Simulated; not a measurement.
# Sb2Fe2F4O12S2Mn2, PBE: a self-consistent calculation at fixed positions

Program: an electronic-structure code (development build), plane waves with its own PAW datasets. The cell is a stack of two films. It was generated, and needn't be a real material.

## Input

Lengths are in Å, energies in eV and positions fractional. Keys for the starting density, mixing and convergence are left out.

```yaml
crystal:
  lattice:
    - [8.049317, -0.038945, 0.087732]
    - [-1.371322, -4.72707, -0.035623]
    - [0.098108, 0.038704, 8.964668]
  atoms:
    - { symbol: Sb, position: [0.462179, 0.661278, 0.32763] }
    - { symbol: Sb, position: [0.670944, 0.397329, 0.056551] }
    - { symbol: Fe, position: [0.045977, 0.025134, 0.195987], spin: 4.0 }
    - { symbol: Fe, position: [0.856879, 0.412749, 0.431284], spin: -4.0 }
    - { symbol: F, position: [0.096094, 0.361046, 0.052527] }
    - { symbol: F, position: [0.275671, 0.935531, 0.091557] }
    - { symbol: F, position: [0.033229, 0.735638, 0.338541] }
    - { symbol: F, position: [0.855873, 0.130806, 0.290275] }
    - { symbol: O, position: [0.910482, 0.799455, 0.041946] }
    - { symbol: O, position: [0.466082, 0.540877, 0.084939] }
    - { symbol: O, position: [0.246234, 0.307047, 0.308696] }
    - { symbol: O, position: [0.662099, 0.487786, 0.294757] }
    - { symbol: S, position: [0.149386, 0.375822, 0.703947] }
    - { symbol: S, position: [0.572995, 0.105267, 0.615318] }
    - { symbol: O, position: [0.239519, 0.53787, 0.602648] }
    - { symbol: O, position: [0.735463, 0.039579, 0.581202] }
    - { symbol: O, position: [0.470807, 0.955672, 0.753732] }
    - { symbol: O, position: [0.961058, 0.427454, 0.742061] }
    - { symbol: Mn, position: [0.482405, 0.582011, 0.885625], spin: -4.5 }
    - { symbol: Mn, position: [0.865076, 0.752641, 0.652522], spin: 4.5 }
    - { symbol: O, position: [0.252926, 0.396555, 0.875823] }
    - { symbol: O, position: [0.779753, 0.82372, 0.88773] }
    - { symbol: O, position: [0.632066, 0.447621, 0.680663] }
    - { symbol: O, position: [0.101983, 0.04274, 0.643227] }
kpoints:
  mp_grid: { grid: [3, 4, 2], shift: [0.0, 0.0, 0.5] }
magnetization:
  spin_polarized: true
scf:
  occupations: { method: fermi_dirac, width: 0.0465 }
hamiltonian:
  pseudopotentials: { kind: paw }
  xc: pbe
total_charge: -1
basis:
  ecutwfc: 420
```

## Result

- Free energy: -41549.4699 eV per cell, -1731.2279 eV per atom (its zero depends on the PAW datasets)
- Energy extrapolated to zero smearing: -41549.4615 eV per cell
- Valence electrons: 205
- k-points at the start of the run: 12
- Spin: collinear

Electrons near each atom are the smooth valence density's integral over a sphere (radii in Å: Sb 1.40, Fe 1.40, F 0.96, O 0.95, S 1.32, Mn 1.40). The spheres may overlap, only waves up to 11 Å⁻¹ are summed, and the values aren't ionic charges. The spin moments are the program's own, from other spheres that don't overlap.

| Atom | Electrons | Spin moment, μB |
|---|---|---|
| Sb 1 | 12.99 | 0.00 |
| Sb 2 | 13.11 | 0.00 |
| Fe 3 | 15.75 | 3.44 |
| Fe 4 | 15.53 | -2.93 |
| F 5 | 6.62 | 0.18 |
| F 6 | 6.61 | 0.07 |
| F 7 | 6.72 | 0.00 |
| F 8 | 6.77 | -0.02 |
| O 9 | 5.47 | -0.06 |
| O 10 | 5.76 | -0.07 |
| O 11 | 5.53 | 0.09 |
| O 12 | 5.67 | -0.08 |
| S 13 | 8.93 | 0.00 |
| S 14 | 7.83 | 0.00 |
| O 15 | 6.20 | 0.00 |
| O 16 | 6.00 | 0.00 |
| O 17 | 5.81 | -0.02 |
| O 18 | 5.72 | 0.03 |
| Mn 19 | 14.96 | -2.99 |
| Mn 20 | 14.31 | 3.65 |
| O 21 | 5.66 | -0.03 |
| O 22 | 5.43 | -0.07 |
| O 23 | 5.71 | 0.00 |
| O 24 | 5.72 | 0.03 |

Long-wave Fourier components of the smooth valence density, as its integral over the cell times exp(-iG·r), in electrons:

| h k l | d, Å | Re | Im |
|---|---|---|---|
| 0 0 1 | 8.963 | 1.38 | -6.38 |
| 1 0 0 | 7.740 | 11.1 | 18.2 |
| 1 0 1 | 5.913 | -21.1 | -25.3 |
| 1 0 -1 | 5.805 | -11.2 | -2.99 |
| 0 1 0 | 4.734 | -30.5 | 4.77 |
| 1 -1 0 | 4.644 | 29.6 | 3.01 |
| 0 0 2 | 4.481 | -16.4 | -11.8 |
| 0 1 -1 | 4.201 | 5.48 | 6.50 |
| 0 1 1 | 4.170 | -11.8 | -3.96 |
| 1 -1 1 | 4.157 | 18.7 | -4.54 |
| 1 -1 -1 | 4.090 | 31.0 | 3.35 |
| 1 0 2 | 3.910 | -6.15 | -9.19 |
| 2 0 0 | 3.870 | 12.3 | 6.12 |
| 1 0 -2 | 3.847 | -5.98 | 28.6 |

This state isn't known to be the ground state.
